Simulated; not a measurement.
# F2CaOsN6, a composed functional: a self-consistent calculation at fixed positions

Program: an electronic-structure code (development build), plane waves with its own PAW datasets. The cell is a known structure type with other elements put in, at an estimated volume. It was generated, and needn't be a real material.

## Input

Lengths are in Å, energies in eV and positions fractional. Keys for the starting density, mixing and convergence are left out.

```yaml
crystal:
  lattice:
    - [0.0, 3.683579, 3.683579]
    - [3.683579, 0.0, 3.683579]
    - [3.683579, 3.683579, 0.0]
  atoms:
    - { symbol: F, position: [0.25, 0.25, 0.25] }
    - { symbol: F, position: [0.75, 0.75, 0.75] }
    - { symbol: Ca, position: [0.5, 0.5, 0.5] }
    - { symbol: Os, position: [0.0, 0.0, 0.0] }
    - { symbol: "N", position: [0.767, 0.233, 0.233] }
    - { symbol: "N", position: [0.233, 0.767, 0.233] }
    - { symbol: "N", position: [0.233, 0.767, 0.767] }
    - { symbol: "N", position: [0.767, 0.233, 0.767] }
    - { symbol: "N", position: [0.233, 0.233, 0.767] }
    - { symbol: "N", position: [0.767, 0.767, 0.233] }
kpoints:
  mp_grid: { grid: [4, 4, 4], shift: [0.0, 0.0, 0.0] }
magnetization:
  spin_polarized: false
scf:
  occupations: { method: fermi_dirac, width: 0.0726 }
  lower_state_search: "off"
hamiltonian:
  pseudopotentials: { kind: paw }
  xc: { exchange: r2scan, correlation: pbe }
basis:
  ecutwfc: 500
```

## Result

- Free energy: -17114.6382 eV per cell, -1711.4638 eV per atom (its zero depends on the PAW datasets)
- Energy extrapolated to zero smearing: -17114.5809 eV per cell
- Valence electrons: 70
- k-points at the start of the run: 8
- Spin: not polarised

Electrons near each atom are the smooth valence density's integral over a sphere (radii in Å: F 0.96, Ca 1.40, Os 1.40, N 1.02). The spheres may overlap, only waves up to 11 Å⁻¹ are summed, and the values aren't ionic charges.

| Atom | Electrons |
|---|---|
| F 1 | 6.56 |
| F 2 | 6.56 |
| Ca 3 | 10.30 |
| Os 4 | 18.56 |
| N 5 | 4.92 |
| N 6 | 4.92 |
| N 7 | 4.92 |
| N 8 | 4.92 |
| N 9 | 4.92 |
| N 10 | 4.92 |

Long-wave Fourier components of the smooth valence density, as its integral over the cell times exp(-iG·r), in electrons:

| h k l | d, Å | Re | Im |
|---|---|---|---|
| 0 1 0 | 4.253 | 6.80 | 0.00 |
| 1 0 0 | 4.253 | 6.80 | 0.00 |
| 0 0 1 | 4.253 | 6.80 | 0.00 |
| 1 1 1 | 4.253 | 6.80 | 0.00 |
| 0 1 1 | 3.684 | 13.0 | 0.00 |
| 1 0 1 | 3.684 | 13.0 | 0.00 |
| 1 1 0 | 3.684 | 13.0 | 0.00 |
| 1 -1 0 | 2.605 | 17.2 | 0.00 |
| 0 1 -1 | 2.605 | 17.2 | 0.00 |
| 1 0 -1 | 2.605 | 17.2 | 0.00 |
| 1 2 1 | 2.605 | 17.2 | 0.00 |
| 2 1 1 | 2.605 | 17.2 | 0.00 |
| 1 1 2 | 2.605 | 17.2 | 0.00 |
| 1 2 0 | 2.221 | 1.41 | 0.00 |

This state isn't known to be the ground state.
